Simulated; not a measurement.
# As2K2O7, r2SCAN: a self-consistent calculation at fixed positions

Program: an electronic-structure code (development build), plane waves with its own PAW datasets. The cell is a known structure type with other elements put in, at an estimated volume. It was generated, and needn't be a real material.

## Input

Lengths are in Å, energies in eV and positions fractional. Keys for the starting density, mixing and convergence are left out.

```yaml
crystal:
  lattice:
    - [3.788008, 4.917155, 0.0]
    - [3.788008, -4.917155, 0.0]
    - [1.187415, 0.0, -5.259128]
  atoms:
    - { symbol: As, position: [0.77188, 0.77188, 0.4066] }
    - { symbol: As, position: [0.22812, 0.22812, 0.5934] }
    - { symbol: K, position: [0.69269, 0.30731, 0.0] }
    - { symbol: K, position: [0.30731, 0.69269, 0.0] }
    - { symbol: O, position: [0.6069, 0.6069, 0.7208] }
    - { symbol: O, position: [0.3931, 0.3931, 0.2792] }
    - { symbol: O, position: [0.0, 0.0, 0.5] }
    - { symbol: O, position: [0.6086, 0.926, 0.2164] }
    - { symbol: O, position: [0.074, 0.3914, 0.7836] }
    - { symbol: O, position: [0.3914, 0.074, 0.7836] }
    - { symbol: O, position: [0.926, 0.6086, 0.2164] }
kpoints:
  mp_grid: { grid: [3, 3, 4], shift: [0.0, 0.0, 0.5] }
magnetization:
  spin_polarized: false
scf:
  occupations: { method: fermi_dirac, width: 0.0164 }
  lower_state_search: "off"
hamiltonian:
  pseudopotentials: { kind: paw }
  xc: r2scan
basis:
  ecutwfc: 500
```

## Result

- Free energy: -16784.3076 eV per cell, -1525.8461 eV per atom (its zero depends on the PAW datasets)
- Energy extrapolated to zero smearing: -16784.2927 eV per cell
- Valence electrons: 90
- k-points at the start of the run: 12
- Spin: not polarised

Electrons near each atom are the smooth valence density's integral over a sphere (radii in Å: As 1.40, K 1.40, O 0.95). The spheres may overlap, only waves up to 11 Å⁻¹ are summed, and the values aren't ionic charges.

| Atom | Electrons |
|---|---|
| As 1 | 14.67 |
| As 2 | 14.67 |
| K 3 | 7.99 |
| K 4 | 7.99 |
| O 5 | 5.52 |
| O 6 | 5.52 |
| O 7 | 5.64 |
| O 8 | 5.50 |
| O 9 | 5.50 |
| O 10 | 5.50 |
| O 11 | 5.50 |

Long-wave Fourier components of the smooth valence density, as its integral over the cell times exp(-iG·r), in electrons:

| h k l | d, Å | Re | Im |
|---|---|---|---|
| 0 1 0 | 5.908 | -3.60 | 0.00 |
| 1 0 0 | 5.908 | -3.60 | 0.00 |
| 0 0 1 | 5.259 | -9.40 | 0.00 |
| 1 -1 0 | 4.917 | 21.3 | 0.00 |
| 0 1 1 | 4.324 | 6.71 | 0.00 |
| 1 0 1 | 4.324 | 6.71 | 0.00 |
| 1 1 0 | 3.695 | -21.2 | 0.00 |
| 0 1 -1 | 3.624 | -26.0 | 0.00 |
| 1 0 -1 | 3.624 | -26.0 | 0.00 |
| 1 -1 1 | 3.592 | -35.0 | 0.00 |
| 1 -1 -1 | 3.592 | -35.0 | 0.00 |
| 1 1 1 | 3.396 | 35.2 | 0.00 |
| 1 -2 0 | 2.997 | 7.25 | 0.00 |
| 2 -1 0 | 2.997 | 7.25 | 0.00 |

This state isn't known to be the ground state.
